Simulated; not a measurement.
# Ge6ZrCo6, PBE: a self-consistent calculation at fixed positions

Program: an electronic-structure code (development build), plane waves with its own PAW datasets. The cell is strained, with displaced atoms. It was generated, and needn't be a real material.

## Input

Lengths are in Å, energies in eV and positions fractional. Keys for the starting density, mixing and convergence are left out.

```yaml
crystal:
  lattice:
    - [2.731236, 4.608309, -0.075743]
    - [-2.430265, 4.434544, 0.006943]
    - [-0.127567, -0.061282, 7.814746]
  atoms:
    - { symbol: Ge, position: [0.32981, 0.34456, 0.999919] }
    - { symbol: Ge, position: [0.648369, 0.682624, 0.996668] }
    - { symbol: Ge, position: [0.006857, 0.014219, 0.339397] }
    - { symbol: Ge, position: [0.024015, 0.984853, 0.660695] }
    - { symbol: Zr, position: [0.042068, 0.981676, 0.994343] }
    - { symbol: Co, position: [0.548576, 0.468155, 0.242932] }
    - { symbol: Co, position: [0.530886, 0.950355, 0.242437] }
    - { symbol: Co, position: [0.966134, 0.490593, 0.241876] }
    - { symbol: Co, position: [0.036488, 0.465688, 0.75094] }
    - { symbol: Co, position: [0.511036, 0.978414, 0.746538] }
    - { symbol: Co, position: [0.517068, 0.495464, 0.738641] }
    - { symbol: Ge, position: [0.304457, 0.338378, 0.508979] }
    - { symbol: Ge, position: [0.668437, 0.655686, 0.50793] }
kpoints:
  mp_grid: { grid: [4, 4, 3], shift: [0.5, 0.5, 0.5] }
magnetization:
  spin_polarized: false
scf:
  occupations: { method: fermi_dirac }
  lower_state_search: "off"
hamiltonian:
  pseudopotentials: { kind: paw }
  xc: pbe
basis:
  ecutwfc: 420
```

## Result

- Free energy: -60713.1388 eV per cell, -4670.2414 eV per atom (its zero depends on the PAW datasets)
- Energy extrapolated to zero smearing: -60712.9749 eV per cell
- Valence electrons: 198
- k-points at the start of the run: 24
- Spin: not polarised

Electrons near each atom are the smooth valence density's integral over a sphere (radii in Å: Ge 1.40, Zr 1.40, Co 1.39). The spheres may overlap, only waves up to 11 Å⁻¹ are summed, and the values aren't ionic charges.

| Atom | Electrons |
|---|---|
| Ge 1 | 13.32 |
| Ge 2 | 13.47 |
| Ge 3 | 13.06 |
| Ge 4 | 13.14 |
| Zr 5 | 10.11 |
| Co 6 | 17.00 |
| Co 7 | 17.00 |
| Co 8 | 17.03 |
| Co 9 | 17.02 |
| Co 10 | 17.08 |
| Co 11 | 17.03 |
| Ge 12 | 13.15 |
| Ge 13 | 13.28 |

Long-wave Fourier components of the smooth valence density, as its integral over the cell times exp(-iG·r), in electrons:

| h k l | d, Å | Re | Im |
|---|---|---|---|
| 0 0 1 | 7.811 | -2.37 | 2.06 |
| 1 0 0 | 4.608 | -20.0 | 3.51 |
| 1 1 0 | 4.513 | -20.9 | -13.8 |
| 0 1 0 | 4.351 | -21.9 | 0.91 |
| 1 0 -1 | 4.031 | -18.0 | 0.62 |
| 1 1 -1 | 3.932 | 1.34 | 2.13 |
| 1 0 1 | 3.909 | 5.53 | -1.92 |
| 0 0 2 | 3.906 | -42.5 | -7.85 |
| 1 1 1 | 3.885 | -9.81 | 0.08 |
| 0 1 1 | 3.834 | -2.61 | 2.10 |
| 0 1 -1 | 3.769 | -3.31 | 1.82 |
| 1 0 -2 | 3.033 | 4.03 | -15.1 |
| 1 1 -2 | 2.974 | 2.58 | 5.66 |
| 0 1 2 | 2.936 | 3.98 | 5.65 |

This state isn't known to be the ground state.
